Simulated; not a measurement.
# Ba2Ti2O6, PBE +U: a self-consistent calculation at fixed positions

Program: an electronic-structure code (development build), plane waves with its own PAW datasets. The cell matches entry 1559964 of the Crystallography Open Database, at 0.971 times its volume per atom.

## Input

Lengths are in Å, energies in eV and positions fractional. Keys for the starting density, mixing and convergence are left out.

```yaml
crystal:
  lattice:
    - [3.95213508, 0.0, 3.9843723]
    - [0.0, 3.95213508, 0.0]
    - [3.95213508, 0.0, -3.9843723]
  atoms:
    - { symbol: Ba, position: [0.0, 0.0, 0.0] }
    - { symbol: Ba, position: [0.5, 0.0, 0.5] }
    - { symbol: Ti, position: [0.011, 0.5, 0.489] }
    - { symbol: Ti, position: [0.511, 0.5, 0.989] }
    - { symbol: O, position: [0.2395, 0.5, 0.2605] }
    - { symbol: O, position: [0.7395, 0.5, 0.7605] }
    - { symbol: O, position: [0.494, 0.0, 0.006] }
    - { symbol: O, position: [0.994, 0.0, 0.506] }
    - { symbol: O, position: [0.244, 0.5, 0.756] }
    - { symbol: O, position: [0.744, 0.5, 0.256] }
kpoints:
  mp_grid: { grid: [3, 5, 3], shift: [0.0, 0.0, 0.0] }
magnetization:
  spin_polarized: false
scf:
  occupations: { method: fermi_dirac }
hamiltonian:
  pseudopotentials: { kind: paw }
  xc: pbe
  hubbard:
    projectors: all-electron-ortho-atomic
    sites: [{ species: Ti, l: d, u_eff: 1.48 }]
basis:
  ecutwfc: 420
```

## Result

- Free energy: -20316.3513 eV per cell, -2031.6351 eV per atom (its zero depends on the PAW datasets)
- Energy extrapolated to zero smearing: -20316.3513 eV per cell
- Valence electrons: 80
- k-points at the start of the run: 12
- Spin: not polarised

Electrons near each atom are the smooth valence density's integral over a sphere (radii in Å: Ba 1.40, Ti 1.40, O 0.95). The spheres may overlap, only waves up to 11 Å⁻¹ are summed, and the values aren't ionic charges.

| Atom | Electrons |
|---|---|
| Ba 1 | 7.47 |
| Ba 2 | 7.47 |
| Ti 3 | 11.96 |
| Ti 4 | 11.96 |
| O 5 | 5.75 |
| O 6 | 5.75 |
| O 7 | 5.74 |
| O 8 | 5.74 |
| O 9 | 5.74 |
| O 10 | 5.74 |

Eigenvalues of the Hubbard occupation matrices (for one spin):

- Ti 3 3d: 0.19 0.20 0.20 0.29 0.29
- Ti 4 3d: 0.19 0.20 0.20 0.29 0.29

Long-wave Fourier components of the smooth valence density, as its integral over the cell times exp(-iG·r), in electrons:

| h k l | d, Å | Re | Im |
|---|---|---|---|
| 1 0 -1 | 3.984 | -16.9 | 2.22 |
| 0 1 0 | 3.952 | -17.0 | 0.00 |
| 1 0 1 | 3.952 | -17.0 | 0.00 |
| 0 0 2 | 2.806 | 10.9 | 3.07 |
| 1 1 -1 | 2.806 | 10.9 | -3.07 |
| 1 -1 -1 | 2.806 | 10.9 | -3.07 |
| 2 0 0 | 2.806 | 10.9 | -3.07 |
| 1 1 1 | 2.795 | 10.8 | 0.00 |
| 1 -1 1 | 2.795 | 10.8 | 0.00 |
| 0 1 2 | 2.288 | 13.9 | -3.63 |
| 0 1 -2 | 2.288 | 13.9 | 3.63 |
| 2 1 0 | 2.288 | 13.9 | 3.63 |
| 2 -1 0 | 2.288 | 13.9 | 3.63 |
| 2 0 -2 | 1.992 | 28.7 | 0.89 |

This state isn't known to be the ground state.
